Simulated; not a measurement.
# Li2B2H8, PBE: a self-consistent calculation at fixed positions

Program: an electronic-structure code (development build), plane waves with its own PAW datasets. The cell is strained, with displaced atoms. It was generated, and needn't be a real material.

## Input

Lengths are in Å, energies in eV and positions fractional. Keys for the starting density, mixing and convergence are left out.

```yaml
crystal:
  lattice:
    - [2.170726, 3.743915, 0.055053]
    - [-2.154745, 3.734689, 0.09816]
    - [-0.070172, 0.143995, 6.945314]
  atoms:
    - { symbol: Li, position: [0.319206, 0.330521, 0.012258] }
    - { symbol: Li, position: [0.642621, 0.698505, 0.486929] }
    - { symbol: B, position: [0.296502, 0.359791, 0.578706] }
    - { symbol: B, position: [0.668715, 0.658199, 0.069354] }
    - { symbol: H, position: [0.331657, 0.326161, 0.40913] }
    - { symbol: H, position: [0.670972, 0.632711, 0.920001] }
    - { symbol: H, position: [0.199163, 0.229224, 0.614957] }
    - { symbol: H, position: [0.829157, 0.373387, 0.119656] }
    - { symbol: H, position: [0.63342, 0.139783, 0.620199] }
    - { symbol: H, position: [0.803592, 0.809954, 0.114603] }
    - { symbol: H, position: [0.165748, 0.611553, 0.620349] }
    - { symbol: H, position: [0.394923, 0.800172, 0.126652] }
kpoints:
  mp_grid: { grid: [5, 5, 3], shift: [0.5, 0.5, 0.5] }
magnetization:
  spin_polarized: false
scf:
  occupations: { method: fermi_dirac }
  lower_state_search: "off"
hamiltonian:
  pseudopotentials: { kind: paw }
  xc: pbe
basis:
  ecutwfc: 420
```

## Result

- Free energy: -847.3961 eV per cell, -70.6163 eV per atom (its zero depends on the PAW datasets)
- Energy extrapolated to zero smearing: -847.3961 eV per cell
- Valence electrons: 20
- k-points at the start of the run: 38
- Spin: not polarised

Electrons near each atom are the smooth valence density's integral over a sphere (radii in Å: Li 1.40, B 1.15, H 0.66). The spheres may overlap, only waves up to 11 Å⁻¹ are summed, and the values aren't ionic charges.

| Atom | Electrons |
|---|---|
| Li 1 | 2.36 |
| Li 2 | 2.32 |
| B 3 | 4.23 |
| B 4 | 4.21 |
| H 5 | 0.79 |
| H 6 | 0.91 |
| H 7 | 1.09 |
| H 8 | 0.85 |
| H 9 | 0.71 |
| H 10 | 0.84 |
| H 11 | 0.96 |
| H 12 | 0.86 |

Long-wave Fourier components of the smooth valence density, as its integral over the cell times exp(-iG·r), in electrons:

| h k l | d, Å | Re | Im |
|---|---|---|---|
| 0 0 1 | 6.940 | 0.08 | -0.33 |
| 1 0 0 | 3.751 | -4.23 | -0.31 |
| 1 1 0 | 3.737 | -5.54 | -0.04 |
| 0 1 0 | 3.735 | -4.87 | 0.17 |
| 0 0 2 | 3.470 | 7.03 | -6.26 |
| 1 1 1 | 3.348 | -1.72 | -2.45 |
| 0 1 1 | 3.343 | 1.47 | 1.56 |
| 1 0 1 | 3.304 | 1.83 | 2.62 |
| 1 0 -1 | 3.296 | -1.89 | 1.84 |
| 0 1 -1 | 3.238 | -2.11 | 1.49 |
| 1 1 -1 | 3.235 | 2.46 | -2.11 |
| 1 1 2 | 2.597 | -2.37 | 0.79 |
| 0 1 2 | 2.592 | -2.90 | 0.86 |
| 1 0 2 | 2.551 | -3.05 | -0.06 |

This state isn't known to be the ground state.
